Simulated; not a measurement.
# Au4Na4, PBE: a self-consistent calculation at fixed positions

Program: an electronic-structure code (development build), plane waves with its own PAW datasets. The cell is a known structure type with other elements put in, at an estimated volume. It was generated, and needn't be a real material.

## Input

Lengths are in Å, energies in eV and positions fractional. Keys for the starting density, mixing and convergence are left out.

```yaml
crystal:
  lattice:
    - [3.807175, 0.0, 0.0]
    - [0.0, 3.807175, 0.0]
    - [0.0, 0.0, 12.016671]
  atoms:
    - { symbol: Au, position: [0.0, 0.0, 0.0] }
    - { symbol: Au, position: [0.5, 0.0, 0.5] }
    - { symbol: Au, position: [0.5, 0.5, 0.0] }
    - { symbol: Au, position: [0.0, 0.5, 0.5] }
    - { symbol: Na, position: [0.25, 0.25, 0.153] }
    - { symbol: Na, position: [0.25, 0.25, 0.653] }
    - { symbol: Na, position: [0.75, 0.75, 0.347] }
    - { symbol: Na, position: [0.75, 0.75, 0.847] }
kpoints:
  mp_grid: { grid: [5, 5, 2], shift: [0.0, 0.0, 0.0] }
magnetization:
  spin_polarized: false
scf:
  occupations: { method: fermi_dirac, width: 0.0991 }
  lower_state_search: "off"
hamiltonian:
  pseudopotentials: { kind: paw }
  xc: pbe
basis:
  ecutwfc: 420
```

## Result

- Free energy: -58538.4764 eV per cell, -7317.3096 eV per atom (its zero depends on the PAW datasets)
- Energy extrapolated to zero smearing: -58538.4342 eV per cell
- Valence electrons: 112
- k-points at the start of the run: 12
- Spin: not polarised

Electrons near each atom are the smooth valence density's integral over a sphere (radii in Å: Au 1.40, Na 1.40). The spheres may overlap, only waves up to 11 Å⁻¹ are summed, and the values aren't ionic charges.

| Atom | Electrons |
|---|---|
| Au 1 | 18.07 |
| Au 2 | 18.07 |
| Au 3 | 18.07 |
| Au 4 | 18.07 |
| Na 5 | 8.87 |
| Na 6 | 8.87 |
| Na 7 | 8.87 |
| Na 8 | 8.87 |

Long-wave Fourier components of the smooth valence density, as its integral over the cell times exp(-iG·r), in electrons:

| h k l | d, Å | Re | Im |
|---|---|---|---|
| 0 0 2 | 6.008 | 56.1 | 0.00 |
| 0 1 2 | 3.216 | -25.6 | 0.00 |
| 0 1 -2 | 3.216 | 25.6 | 0.00 |
| 1 0 2 | 3.216 | -25.6 | 0.00 |
| 1 0 -2 | 3.216 | 25.6 | 0.00 |
| 0 0 4 | 3.004 | 26.3 | 0.00 |
| 1 1 0 | 2.692 | -25.4 | 0.00 |
| 1 -1 0 | 2.692 | 25.4 | 0.00 |
| 1 1 1 | 2.627 | 41.1 | 0.00 |
| 1 1 -1 | 2.627 | 41.1 | 0.00 |
| 1 -1 1 | 2.627 | 41.1 | 0.00 |
| 1 -1 -1 | 2.627 | 41.1 | 0.00 |
| 1 1 2 | 2.457 | 8.35 | 0.00 |
| 1 1 -2 | 2.457 | 8.35 | 0.00 |

This state isn't known to be the ground state.
